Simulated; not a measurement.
# S4ZnIn2, PBE: a self-consistent calculation at fixed positions

Program: an electronic-structure code (development build), plane waves with its own PAW datasets. The cell matches entry 8103710 of the Crystallography Open Database, at 1.004 times its volume per atom.

## Input

Lengths are in Å, energies in eV and positions fractional. Keys for the starting density, mixing and convergence are left out.

```yaml
crystal:
  lattice:
    - [3.855288, 0.0, 0.0]
    - [-1.927644, 3.338779, 0.0]
    - [-1.927644, 1.112926, 12.370297]
  atoms:
    - { symbol: S, position: [0.459, 0.541, 0.377] }
    - { symbol: S, position: [0.294, 0.706, 0.882] }
    - { symbol: S, position: [0.872, 0.128, 0.616] }
    - { symbol: S, position: [0.04, 0.96, 0.12] }
    - { symbol: Zn, position: [0.396, 0.604, 0.188] }
    - { symbol: In, position: [0.166, 0.834, 0.498] }
    - { symbol: In, position: [0.937, 0.063, 0.811] }
kpoints:
  mp_grid: { grid: [5, 5, 2], shift: [0.0, 0.0, 0.0] }
magnetization:
  spin_polarized: false
scf:
  occupations: { method: gaussian, width: 0.1082 }
  lower_state_search: "off"
hamiltonian:
  pseudopotentials: { kind: paw }
  xc: pbe
basis:
  ecutwfc: 420
```

## Result

- Free energy: -18126.5028 eV per cell, -2589.5004 eV per atom (its zero depends on the PAW datasets)
- Energy extrapolated to zero smearing: -18126.5008 eV per cell
- Valence electrons: 62
- k-points at the start of the run: 18
- Spin: not polarised

Electrons near each atom are the smooth valence density's integral over a sphere (radii in Å: S 1.32, Zn 1.40, In 1.40). The spheres may overlap, only waves up to 11 Å⁻¹ are summed, and the values aren't ionic charges.

| Atom | Electrons |
|---|---|
| S 1 | 5.30 |
| S 2 | 5.46 |
| S 3 | 5.39 |
| S 4 | 5.32 |
| Zn 5 | 11.35 |
| In 6 | 11.36 |
| In 7 | 11.69 |

Long-wave Fourier components of the smooth valence density, as its integral over the cell times exp(-iG·r), in electrons:

| h k l | d, Å | Re | Im |
|---|---|---|---|
| 0 0 1 | 12.370 | -3.29 | 0.24 |
| 0 0 2 | 6.185 | -3.11 | 0.20 |
| 0 0 3 | 4.123 | -26.7 | -0.14 |
| 0 1 0 | 3.325 | 6.00 | 11.6 |
| 1 0 0 | 3.325 | 6.00 | -11.6 |
| 1 -1 -1 | 3.325 | 6.00 | 11.6 |
| 0 1 1 | 3.286 | 6.60 | 11.9 |
| 1 0 -1 | 3.286 | 6.60 | -11.9 |
| 1 -1 0 | 3.286 | 6.60 | 11.9 |
| 0 1 -1 | 3.142 | -10.0 | -16.1 |
| 1 0 1 | 3.142 | -10.0 | 16.1 |
| 1 -1 -2 | 3.142 | -10.0 | -16.1 |
| 0 0 4 | 3.093 | -2.81 | 0.85 |
| 1 0 -2 | 3.045 | 4.63 | -6.90 |

This state isn't known to be the ground state.
